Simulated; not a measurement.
# ClLuO4Bi2, RPBE: a self-consistent calculation at fixed positions

Program: an electronic-structure code (development build), plane waves with its own PAW datasets. The cell is a slab in vacuum. It was generated, and needn't be a real material.

## Input

Lengths are in Å, energies in eV and positions fractional. Keys for the starting density, mixing and convergence are left out.

```yaml
crystal:
  lattice:
    - [3.752631, 0.0, 0.0]
    - [0.198833, -8.700701, 0.0]
    - [0.0, 0.0, 19.09959184]
  atoms:
    - { symbol: Cl, position: [0.982645, 0.505907, 0.55476583] }
    - { symbol: Lu, position: [0.962831, 0.003712, 0.55375696] }
    - { symbol: O, position: [0.475753, 0.861144, 0.54651151] }
    - { symbol: O, position: [0.934227, 0.837786, 0.45200221] }
    - { symbol: O, position: [0.473795, 0.149886, 0.55496431] }
    - { symbol: O, position: [0.010918, 0.15955, 0.45590122] }
    - { symbol: Bi, position: [0.522124, 0.71606, 0.44503569] }
    - { symbol: Bi, position: [0.529425, 0.283695, 0.45625598] }
kpoints:
  mp_grid: { grid: [5, 2, 1], shift: [0.0, 0.5, 0.0] }
magnetization:
  spin_polarized: false
scf:
  occupations: { method: fermi_dirac }
  lower_state_search: "off"
hamiltonian:
  pseudopotentials: { kind: paw }
  xc: rpbe
efield:
  axis: 3
  dipole_correction: true
basis:
  ecutwfc: 420
```

## Result

- Free energy: -42930.5266 eV per cell, -5366.3158 eV per atom (its zero depends on the PAW datasets)
- Energy extrapolated to zero smearing: -42930.5260 eV per cell
- Valence electrons: 86
- k-points at the start of the run: 5
- Spin: not polarised

Electrons near each atom are the smooth valence density's integral over a sphere (radii in Å: Cl 1.28, Lu 1.40, O 0.95, Bi 1.40). The spheres may overlap, only waves up to 11 Å⁻¹ are summed, and the values aren't ionic charges.

| Atom | Electrons |
|---|---|
| Cl 1 | 6.11 |
| Lu 2 | 22.91 |
| O 3 | 5.62 |
| O 4 | 5.72 |
| O 5 | 5.64 |
| O 6 | 5.68 |
| Bi 7 | 12.91 |
| Bi 8 | 12.75 |

Long-wave Fourier components of the smooth valence density, as its integral over the cell times exp(-iG·r), in electrons:

| h k l | d, Å | Re | Im |
|---|---|---|---|
| 0 0 1 | 19.100 | -80.6 | 1.98 |
| 0 0 2 | 9.550 | 65.5 | -3.74 |
| 0 1 0 | 8.701 | 24.6 | -0.51 |
| 0 1 1 | 7.918 | -21.9 | 8.20 |
| 0 1 -1 | 7.918 | -24.7 | -6.78 |
| 0 1 2 | 6.432 | 17.0 | -15.1 |
| 0 1 -2 | 6.432 | 21.7 | 12.6 |
| 0 0 3 | 6.367 | -44.0 | 4.98 |
| 0 1 3 | 5.138 | -10.9 | 20.0 |
| 0 1 -3 | 5.138 | -15.9 | -16.3 |
| 0 0 4 | 4.775 | 20.3 | -5.45 |
| 0 2 0 | 4.350 | -1.13 | -1.26 |
| 0 2 1 | 4.242 | 1.60 | 15.4 |
| 0 2 -1 | 4.242 | 0.77 | -13.4 |

This state isn't known to be the ground state.
